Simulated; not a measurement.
# Ni4H2, r2SCAN: a self-consistent calculation at fixed positions

Program: an electronic-structure code (development build), plane waves with its own PAW datasets. The cell is strained, with displaced atoms. It was generated, and needn't be a real material.

## Input

Lengths are in Å, energies in eV and positions fractional. Keys for the starting density, mixing and convergence are left out.

```yaml
crystal:
  lattice:
    - [3.883311, 2.341322, 0.040655]
    - [-1.202977, 2.182908, -0.032767]
    - [2.602982, 0.052083, 4.260091]
  atoms:
    - { symbol: Ni, position: [0.038631, 0.673073, 0.25365] }
    - { symbol: Ni, position: [0.553912, 0.157038, 0.240256] }
    - { symbol: Ni, position: [0.43769, 0.857237, 0.814265] }
    - { symbol: Ni, position: [0.92515, 0.390385, 0.77938] }
    - { symbol: H, position: [0.471559, 0.532821, 0.026429] }
    - { symbol: H, position: [0.00764, 0.994421, 0.003339] }
kpoints:
  mp_grid: { grid: [5, 7, 4], shift: [0.5, 0.0, 0.0] }
magnetization:
  spin_polarized: false
scf:
  occupations: { method: cold, width: 0.0131 }
  lower_state_search: "off"
hamiltonian:
  pseudopotentials: { kind: paw }
  xc: r2scan
basis:
  ecutwfc: 500
```

## Result

- Free energy: -23411.8164 eV per cell, -3901.9694 eV per atom (its zero depends on the PAW datasets)
- Energy extrapolated to zero smearing: -23411.8165 eV per cell
- Valence electrons: 74
- k-points at the start of the run: 71
- Spin: not polarised

Electrons near each atom are the smooth valence density's integral over a sphere (radii in Å: Ni 1.38, H 0.66). The spheres may overlap, only waves up to 11 Å⁻¹ are summed, and the values aren't ionic charges.

| Atom | Electrons |
|---|---|
| Ni 1 | 18.14 |
| Ni 2 | 18.09 |
| Ni 3 | 18.27 |
| Ni 4 | 18.07 |
| H 5 | 0.81 |
| H 6 | 0.76 |

Long-wave Fourier components of the smooth valence density, as its integral over the cell times exp(-iG·r), in electrons:

| h k l | d, Å | Re | Im |
|---|---|---|---|
| 0 0 1 | 4.222 | 11.0 | -1.62 |
| 1 0 1 | 4.024 | -4.34 | -0.74 |
| 1 0 0 | 3.961 | -0.08 | 2.32 |
| 1 0 2 | 2.411 | -0.76 | -5.24 |
| 0 1 -1 | 2.405 | 2.28 | 4.78 |
| 0 1 0 | 2.371 | -0.72 | 2.50 |
| 1 0 -1 | 2.371 | -3.27 | -0.64 |
| 2 0 1 | 2.265 | -23.5 | -0.34 |
| 1 1 0 | 2.219 | -12.2 | 0.71 |
| 1 -1 1 | 2.147 | -27.6 | -0.99 |
| 0 0 2 | 2.111 | -38.7 | 10.9 |
| 2 0 2 | 2.012 | -36.7 | 5.42 |
| 2 0 0 | 1.981 | 31.5 | 4.46 |
| 1 1 -1 | 1.976 | -39.9 | -3.48 |

This state isn't known to be the ground state.
